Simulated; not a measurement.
# WKRb2F6, r2SCAN: a self-consistent calculation at fixed positions

Program: an electronic-structure code (development build), plane waves with its own PAW datasets. The cell is a known structure type with other elements put in, at an estimated volume. It was generated, and needn't be a real material.

## Input

Lengths are in Å, energies in eV and positions fractional. Keys for the starting density, mixing and convergence are left out.

```yaml
crystal:
  lattice:
    - [0.0, 4.475509, 4.475509]
    - [4.475509, 0.0, 4.475509]
    - [4.475509, 4.475509, 0.0]
  atoms:
    - { symbol: W, position: [0.0, 0.0, 0.0] }
    - { symbol: K, position: [0.5, 0.5, 0.5] }
    - { symbol: Rb, position: [0.25, 0.25, 0.25] }
    - { symbol: Rb, position: [0.75, 0.75, 0.75] }
    - { symbol: F, position: [0.773, 0.227, 0.227] }
    - { symbol: F, position: [0.227, 0.773, 0.227] }
    - { symbol: F, position: [0.227, 0.773, 0.773] }
    - { symbol: F, position: [0.773, 0.227, 0.773] }
    - { symbol: F, position: [0.227, 0.227, 0.773] }
    - { symbol: F, position: [0.773, 0.773, 0.227] }
kpoints:
  mp_grid: { grid: [4, 4, 4], shift: [0.0, 0.0, 0.0] }
magnetization:
  spin_polarized: false
scf:
  occupations: { method: fermi_dirac }
  lower_state_search: "off"
hamiltonian:
  pseudopotentials: { kind: paw }
  xc: r2scan
basis:
  ecutwfc: 500
```

## Result

- Free energy: -23362.5934 eV per cell, -2336.2593 eV per atom (its zero depends on the PAW datasets)
- Energy extrapolated to zero smearing: -23362.3914 eV per cell
- Valence electrons: 83
- k-points at the start of the run: 8
- Spin: not polarised

Electrons near each atom are the smooth valence density's integral over a sphere (radii in Å: W 1.40, K 1.40, Rb 1.40, F 0.96). The spheres may overlap, only waves up to 11 Å⁻¹ are summed, and the values aren't ionic charges.

| Atom | Electrons |
|---|---|
| W 1 | 12.77 |
| K 2 | 7.98 |
| Rb 3 | 7.45 |
| Rb 4 | 7.45 |
| F 5 | 6.76 |
| F 6 | 6.76 |
| F 7 | 6.76 |
| F 8 | 6.76 |
| F 9 | 6.76 |
| F 10 | 6.76 |

Long-wave Fourier components of the smooth valence density, as its integral over the cell times exp(-iG·r), in electrons:

| h k l | d, Å | Re | Im |
|---|---|---|---|
| 0 0 1 | 5.168 | 9.38 | 0.00 |
| 0 1 0 | 5.168 | 9.38 | 0.00 |
| 1 0 0 | 5.168 | 9.38 | 0.00 |
| 1 1 1 | 5.168 | 9.38 | 0.00 |
| 0 1 1 | 4.476 | 18.0 | 0.00 |
| 1 0 1 | 4.476 | 18.0 | 0.00 |
| 1 1 0 | 4.476 | 18.0 | 0.00 |
| 0 1 -1 | 3.165 | 11.5 | 0.00 |
| 1 0 -1 | 3.165 | 11.5 | 0.00 |
| 1 1 2 | 3.165 | 11.5 | 0.00 |
| 1 2 1 | 3.165 | 11.5 | 0.00 |
| 1 -1 0 | 3.165 | 11.5 | 0.00 |
| 2 1 1 | 3.165 | 11.5 | 0.00 |
| 1 1 -1 | 2.699 | 0.54 | 0.00 |

This state isn't known to be the ground state.
